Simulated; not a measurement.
# C4O8H4, PBE: a self-consistent calculation at fixed positions

Program: an electronic-structure code (development build), plane waves with its own PAW datasets. The cell is strained, with displaced atoms. It was generated, and needn't be a real material.

## Input

Lengths are in Å, energies in eV and positions fractional. Keys for the starting density, mixing and convergence are left out.

```yaml
crystal:
  lattice:
    - [5.319662, -0.046453, 0.009409]
    - [-0.053377, 6.252802, 0.003375]
    - [-2.372091, 0.023547, 4.937722]
  atoms:
    - { symbol: C, position: [0.152249, 0.989824, 0.999336] }
    - { symbol: C, position: [0.855442, 0.488288, 0.503257] }
    - { symbol: C, position: [0.851599, 0.013778, 0.995698] }
    - { symbol: C, position: [0.144606, 0.511038, 0.496408] }
    - { symbol: O, position: [0.164554, 0.097955, 0.83075] }
    - { symbol: O, position: [0.828073, 0.600904, 0.667706] }
    - { symbol: O, position: [0.832209, 0.89796, 0.168667] }
    - { symbol: O, position: [0.162703, 0.3991, 0.330683] }
    - { symbol: O, position: [0.320111, 0.882382, 0.204022] }
    - { symbol: O, position: [0.680291, 0.375218, 0.296932] }
    - { symbol: O, position: [0.680075, 0.118748, 0.800159] }
    - { symbol: O, position: [0.321078, 0.620067, 0.703553] }
    - { symbol: H, position: [0.433298, 0.117454, 0.806178] }
    - { symbol: H, position: [0.567054, 0.622158, 0.690387] }
    - { symbol: H, position: [0.57117, 0.877979, 0.191034] }
    - { symbol: H, position: [0.426309, 0.378953, 0.306255] }
kpoints:
  mp_grid: { grid: [4, 3, 4], shift: [0.0, 0.5, 0.5] }
magnetization:
  spin_polarized: false
scf:
  occupations: { method: fermi_dirac }
  lower_state_search: "off"
hamiltonian:
  pseudopotentials: { kind: paw }
  xc: pbe
basis:
  ecutwfc: 420
```

## Result

- Free energy: -5599.7421 eV per cell, -349.9839 eV per atom (its zero depends on the PAW datasets)
- Energy extrapolated to zero smearing: -5599.7421 eV per cell
- Valence electrons: 68
- k-points at the start of the run: 24
- Spin: not polarised

Electrons near each atom are the smooth valence density's integral over a sphere (radii in Å: C 1.06, O 0.95, H 0.66). The spheres may overlap, only waves up to 11 Å⁻¹ are summed, and the values aren't ionic charges.

| Atom | Electrons |
|---|---|
| C 1 | 5.88 |
| C 2 | 5.59 |
| C 3 | 5.69 |
| C 4 | 5.71 |
| O 5 | 6.09 |
| O 6 | 6.01 |
| O 7 | 5.98 |
| O 8 | 6.04 |
| O 9 | 5.90 |
| O 10 | 5.84 |
| O 11 | 5.94 |
| O 12 | 5.87 |
| H 13 | 0.55 |
| H 14 | 0.55 |
| H 15 | 0.54 |
| H 16 | 0.53 |

Long-wave Fourier components of the smooth valence density, as its integral over the cell times exp(-iG·r), in electrons:

| h k l | d, Å | Re | Im |
|---|---|---|---|
| 0 1 0 | 6.252 | 0.27 | -0.07 |
| 0 0 1 | 4.942 | 0.07 | 0.00 |
| 1 0 0 | 4.799 | 6.31 | 0.18 |
| 1 0 -1 | 4.565 | -0.03 | 0.13 |
| 0 1 1 | 3.879 | 22.9 | -0.03 |
| 0 1 -1 | 3.875 | 23.4 | -0.06 |
| 1 -1 0 | 3.835 | -2.38 | 0.08 |
| 1 1 0 | 3.779 | 2.10 | -0.28 |
| 1 -1 -1 | 3.714 | 7.43 | -0.41 |
| 1 1 -1 | 3.660 | 7.22 | -0.21 |
| 0 2 0 | 3.126 | 15.4 | 0.00 |
| 1 0 1 | 2.878 | -0.21 | -0.11 |
| 1 0 -2 | 2.727 | 2.78 | -0.15 |
| 2 0 -1 | 2.655 | -0.17 | 0.13 |

This state isn't known to be the ground state.
